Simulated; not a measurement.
# Ti2Ge2Dy2, HSE06: a self-consistent calculation at fixed positions

Program: an electronic-structure code (development build), plane waves with its own PAW datasets. The cell matches entry 1526898 of the Crystallography Open Database, at 1.004 times its volume per atom.

## Input

Lengths are in Å, energies in eV and positions fractional. Keys for the starting density, mixing and convergence are left out.

```yaml
crystal:
  lattice:
    - [4.039423, 0.0, 0.0]
    - [0.0, 4.039423, 0.0]
    - [0.0, 0.0, 7.616225]
  atoms:
    - { symbol: Ti, position: [0.75, 0.25, 0.0], spin: 1.0 }
    - { symbol: Ti, position: [0.25, 0.75, 0.0], spin: -1.0 }
    - { symbol: Ge, position: [0.25, 0.25, 0.259], spin: 0.0 }
    - { symbol: Ge, position: [0.75, 0.75, 0.741], spin: 0.0 }
    - { symbol: Dy, position: [0.25, 0.25, 0.656], spin: 5.0 }
    - { symbol: Dy, position: [0.75, 0.75, 0.344], spin: -5.0 }
kpoints:
  mp_grid: { grid: [5, 5, 3], shift: [0, 0, 0] }
magnetization:
  spin_polarized: true
scf:
  occupations: { method: gaussian, width: 0.048 }
hamiltonian:
  pseudopotentials: { kind: paw }
  xc: hse06
basis:
  ecutwfc: 420
```

## Result

- Free energy: -34807.0962 eV per cell, -5801.1827 eV per atom (its zero depends on the PAW datasets)
- Energy extrapolated to zero smearing: -34807.0956 eV per cell
- Valence electrons: 92
- k-points at the start of the run: 18
- Spin: collinear
- Total spin moment of the cell: about 9.0 μB

Electrons near each atom are the smooth valence density's integral over a sphere (radii in Å: Ti 1.40, Ge 1.40, Dy 1.40). The spheres may overlap, only waves up to 11 Å⁻¹ are summed, and the values aren't ionic charges. The spin moments are the program's own, from other spheres that don't overlap.

| Atom | Electrons | Spin moment, μB |
|---|---|---|
| Ti 1 | 10.78 | -0.81 |
| Ti 2 | 10.78 | -0.81 |
| Ge 3 | 13.17 | -0.01 |
| Ge 4 | 13.17 | -0.01 |
| Dy 5 | 17.73 | 5.18 |
| Dy 6 | 17.73 | 5.18 |

Long-wave Fourier components of the smooth valence density, as its integral over the cell times exp(-iG·r), in electrons:

| h k l | d, Å | Re | Im |
|---|---|---|---|
| 0 0 1 | 7.616 | 0.12 | 0.00 |
| 0 0 2 | 3.808 | -15.8 | 0.00 |
| 0 1 1 | 3.569 | 1.96 | 0.00 |
| 0 1 -1 | 3.569 | -1.96 | 0.00 |
| 1 0 1 | 3.569 | 1.95 | 0.00 |
| 1 0 -1 | 3.569 | -1.95 | 0.00 |
| 1 1 0 | 2.856 | -29.2 | 0.00 |
| 1 -1 0 | 2.856 | 29.2 | 0.00 |
| 0 1 2 | 2.771 | -19.5 | 0.00 |
| 0 1 -2 | 2.771 | 19.5 | 0.00 |
| 1 0 2 | 2.771 | -19.5 | 0.00 |
| 1 0 -2 | 2.771 | 19.5 | 0.00 |
| 1 1 1 | 2.674 | 26.7 | 0.00 |
| 1 1 -1 | 2.674 | 26.7 | 0.00 |

This state isn't known to be the ground state. A hybrid can settle in a wrong state on a partly filled d or f shell, so these values are doubtful.
